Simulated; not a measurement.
# Sc2Cd6, r2SCAN: a self-consistent calculation at fixed positions

Program: an electronic-structure code (development build), plane waves with its own PAW datasets. The cell is strained, with displaced atoms. It was generated, and needn't be a real material.

## Input

Lengths are in Å, energies in eV and positions fractional. Keys for the starting density, mixing and convergence are left out.

```yaml
crystal:
  lattice:
    - [3.097566, 5.425423, 0.087461]
    - [-3.229852, 5.501798, -0.037786]
    - [0.096023, 0.021988, 4.87516]
  atoms:
    - { symbol: Sc, position: [0.359595, 0.320671, 0.23613] }
    - { symbol: Sc, position: [0.691639, 0.62635, 0.793446] }
    - { symbol: Cd, position: [0.839308, 0.839187, 0.234783] }
    - { symbol: Cd, position: [0.177013, 0.660918, 0.70197] }
    - { symbol: Cd, position: [0.322971, 0.849909, 0.261194] }
    - { symbol: Cd, position: [0.195588, 0.183771, 0.751795] }
    - { symbol: Cd, position: [0.797717, 0.343856, 0.273646] }
    - { symbol: Cd, position: [0.646207, 0.181633, 0.722652] }
kpoints:
  mp_grid: { grid: [4, 3, 4], shift: [0.5, 0.0, 0.0] }
magnetization:
  spin_polarized: false
scf:
  occupations: { method: fermi_dirac }
  lower_state_search: "off"
hamiltonian:
  pseudopotentials: { kind: paw }
  xc: r2scan
basis:
  ecutwfc: 500
```

## Result

- Free energy: -53891.4943 eV per cell, -6736.4368 eV per atom (its zero depends on the PAW datasets)
- Energy extrapolated to zero smearing: -53891.4200 eV per cell
- Valence electrons: 142
- k-points at the start of the run: 24
- Spin: not polarised

Electrons near each atom are the smooth valence density's integral over a sphere (radii in Å: Sc 1.40, Cd 1.40). The spheres may overlap, only waves up to 11 Å⁻¹ are summed, and the values aren't ionic charges.

| Atom | Electrons |
|---|---|
| Sc 1 | 9.51 |
| Sc 2 | 9.43 |
| Cd 3 | 18.81 |
| Cd 4 | 18.84 |
| Cd 5 | 18.82 |
| Cd 6 | 18.85 |
| Cd 7 | 18.89 |
| Cd 8 | 18.92 |

Long-wave Fourier components of the smooth valence density, as its integral over the cell times exp(-iG·r), in electrons:

| h k l | d, Å | Re | Im |
|---|---|---|---|
| 0 1 0 | 5.531 | 4.74 | -4.40 |
| 1 1 0 | 5.462 | 8.74 | 4.96 |
| 1 0 0 | 5.415 | 0.79 | -0.97 |
| 0 0 1 | 4.872 | -6.72 | -1.04 |
| 0 1 -1 | 3.711 | -15.1 | 7.21 |
| 1 0 1 | 3.694 | 15.9 | 2.05 |
| 1 1 1 | 3.654 | -20.8 | -9.60 |
| 1 1 -1 | 3.618 | 6.17 | 2.62 |
| 0 1 1 | 3.603 | 17.2 | -4.21 |
| 1 0 -1 | 3.554 | -17.4 | 4.36 |
| 1 2 0 | 3.189 | -14.3 | 4.98 |
| 1 -1 0 | 3.161 | -14.5 | -13.3 |
| 2 1 0 | 3.123 | -14.4 | 7.06 |
| 0 2 0 | 2.765 | -40.4 | 3.53 |

This state isn't known to be the ground state.
